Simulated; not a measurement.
# Rh3Sc, PBE: a self-consistent calculation at fixed positions

Program: an electronic-structure code (development build), plane waves with its own PAW datasets. The cell is a known structure type with other elements put in, then strained and with its atoms displaced. It was generated, and needn't be a real material.

## Input

Lengths are in Å, energies in eV and positions fractional. Keys for the starting density, mixing and convergence are left out.

```yaml
crystal:
  lattice:
    - [4.007954, -0.018963, -0.019564]
    - [-0.018963, 4.047753, 0.030702]
    - [-0.019564, 0.030702, 4.063144]
  atoms:
    - { symbol: Rh, position: [0.009622, 0.52874, 0.510224] }
    - { symbol: Rh, position: [0.515022, 0.968215, 0.495419] }
    - { symbol: Rh, position: [0.485128, 0.530273, 0.038253] }
    - { symbol: Sc, position: [0.067548, 0.97441, 0.095623] }
kpoints:
  mp_grid: { grid: [5, 5, 5], shift: [0.5, 0.0, 0.0] }
magnetization:
  spin_polarized: false
scf:
  occupations: { method: fermi_dirac }
  lower_state_search: "off"
hamiltonian:
  pseudopotentials: { kind: paw }
  xc: pbe
basis:
  ecutwfc: 420
```

## Result

- Free energy: -21345.7473 eV per cell, -5336.4368 eV per atom (its zero depends on the PAW datasets)
- Energy extrapolated to zero smearing: -21345.6862 eV per cell
- Valence electrons: 62
- k-points at the start of the run: 63
- Spin: not polarised

Electrons near each atom are the smooth valence density's integral over a sphere (radii in Å: Rh 1.40, Sc 1.40). The spheres may overlap, only waves up to 11 Å⁻¹ are summed, and the values aren't ionic charges.

| Atom | Electrons |
|---|---|
| Rh 1 | 16.25 |
| Rh 2 | 16.30 |
| Rh 3 | 16.26 |
| Sc 4 | 10.01 |

Long-wave Fourier components of the smooth valence density, as the integral over the cell of the density times exp(-iG·r), in electrons:

| h k l | d, Å | Re | Im |
|---|---|---|---|
| 0 0 1 | 4.063 | -6.93 | -7.18 |
| 0 1 0 | 4.047 | -5.11 | 8.70 |
| 1 0 0 | 4.008 | -5.77 | -4.05 |
| 0 1 1 | 2.889 | -3.89 | -3.17 |
| 1 0 -1 | 2.867 | -3.79 | -3.60 |
| 1 -1 0 | 2.861 | -5.13 | 1.22 |
| 0 1 -1 | 2.846 | -5.79 | 0.79 |
| 1 0 1 | 2.840 | -6.94 | -3.11 |
| 1 1 0 | 2.835 | -4.05 | -1.20 |
| 1 -1 -1 | 2.359 | 28.3 | 3.14 |
| 1 1 1 | 2.329 | 26.9 | -7.82 |
| 1 1 -1 | 2.321 | 28.9 | 1.97 |
| 1 -1 1 | 2.320 | 26.0 | -5.80 |
| 0 0 2 | 2.031 | 21.1 | -7.52 |

This state isn't known to be the ground state.
